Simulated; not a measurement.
# BaGa2NiO5, PBE +U: a self-consistent calculation at fixed positions

Program: an electronic-structure code (development build), plane waves with its own PAW datasets. The cell is a known structure type with other elements put in, then strained and with its atoms displaced. It was generated, and needn't be a real material.

## Input

Lengths are in Å, energies in eV and positions fractional. Keys for the starting density, mixing and convergence are left out.

```yaml
crystal:
  lattice:
    - [0.05265, 5.543908, -0.061873]
    - [3.672888, 0.03455, 0.120133]
    - [1.685688, 2.849078, -5.283607]
  atoms:
    - { symbol: Ba, position: [0.494531, 0.508, 0.009038] }
    - { symbol: Ga, position: [0.219318, 0.705094, 0.603477] }
    - { symbol: Ga, position: [0.791795, 0.318707, 0.389262] }
    - { symbol: Ni, position: [0.018172, 0.029661, 0.980007] }
    - { symbol: O, position: [0.368096, 0.129432, 0.700317] }
    - { symbol: O, position: [0.905612, 0.1116, 0.715108] }
    - { symbol: O, position: [0.636348, 0.871446, 0.270937] }
    - { symbol: O, position: [0.081118, 0.881495, 0.307327] }
    - { symbol: O, position: [0.020958, 0.513163, 0.007423] }
kpoints:
  mp_grid: { grid: [4, 5, 4], shift: [0.0, 0.0, 0.0] }
magnetization:
  spin_polarized: true
scf:
  occupations: { method: tetrahedron }
hamiltonian:
  pseudopotentials: { kind: paw }
  xc: pbe
  hubbard: { projectors: atomic, sites: [{ species: Ni, l: d, u_eff: 5.71 }] }
basis:
  ecutwfc: 420
```

## Result

- Free energy: -22190.2147 eV per cell, -2465.5794 eV per atom (its zero depends on the PAW datasets)
- Valence electrons: 84
- k-points at the start of the run: 42
- Spin: collinear
- Total spin moment of the cell: about 2.0 μB

Electrons near each atom are the smooth valence density's integral over a sphere (radii in Å: Ba 1.40, Ga 1.40, Ni 1.38, O 0.95). The spheres may overlap, only waves up to 11 Å⁻¹ are summed, and the values aren't ionic charges. The spin moments are the program's own, from other spheres that don't overlap.

| Atom | Electrons | Spin moment, μB |
|---|---|---|
| Ba 1 | 7.43 | 0.00 |
| Ga 2 | 11.92 | 0.01 |
| Ga 3 | 11.88 | 0.01 |
| Ni 4 | 18.78 | 1.49 |
| O 5 | 5.67 | 0.05 |
| O 6 | 5.59 | 0.07 |
| O 7 | 5.62 | 0.04 |
| O 8 | 5.57 | 0.07 |
| O 9 | 5.83 | 0.06 |

Eigenvalues of the Hubbard occupation matrices (spin up; spin down):

- Ni 4 3d: 0.98 0.99 0.99 0.99 1.00; 0.28 0.31 0.99 0.99 0.99

Long-wave Fourier components of the smooth valence density, as its integral over the cell times exp(-iG·r), in electrons:

| h k l | d, Å | Re | Im |
|---|---|---|---|
| 0 0 1 | 5.303 | 5.30 | 0.97 |
| 1 0 1 | 4.960 | 25.5 | 0.23 |
| 1 0 0 | 4.865 | 21.8 | -2.40 |
| 0 1 0 | 3.538 | 12.3 | -1.38 |
| 0 1 1 | 3.396 | 8.67 | 0.80 |
| 1 1 1 | 3.086 | -4.26 | 0.31 |
| 1 -1 0 | 3.030 | -2.05 | 0.85 |
| 1 0 2 | 3.013 | -3.20 | 1.70 |
| 1 0 -1 | 2.950 | -2.64 | -2.29 |
| 2 0 1 | 2.771 | 20.2 | -4.00 |
| 1 1 0 | 2.719 | 24.9 | -3.85 |
| 1 -1 1 | 2.711 | 22.5 | 4.80 |
| 0 0 2 | 2.651 | 8.75 | 2.28 |
| 0 1 -1 | 2.634 | 5.52 | -5.15 |

This state isn't known to be the ground state.
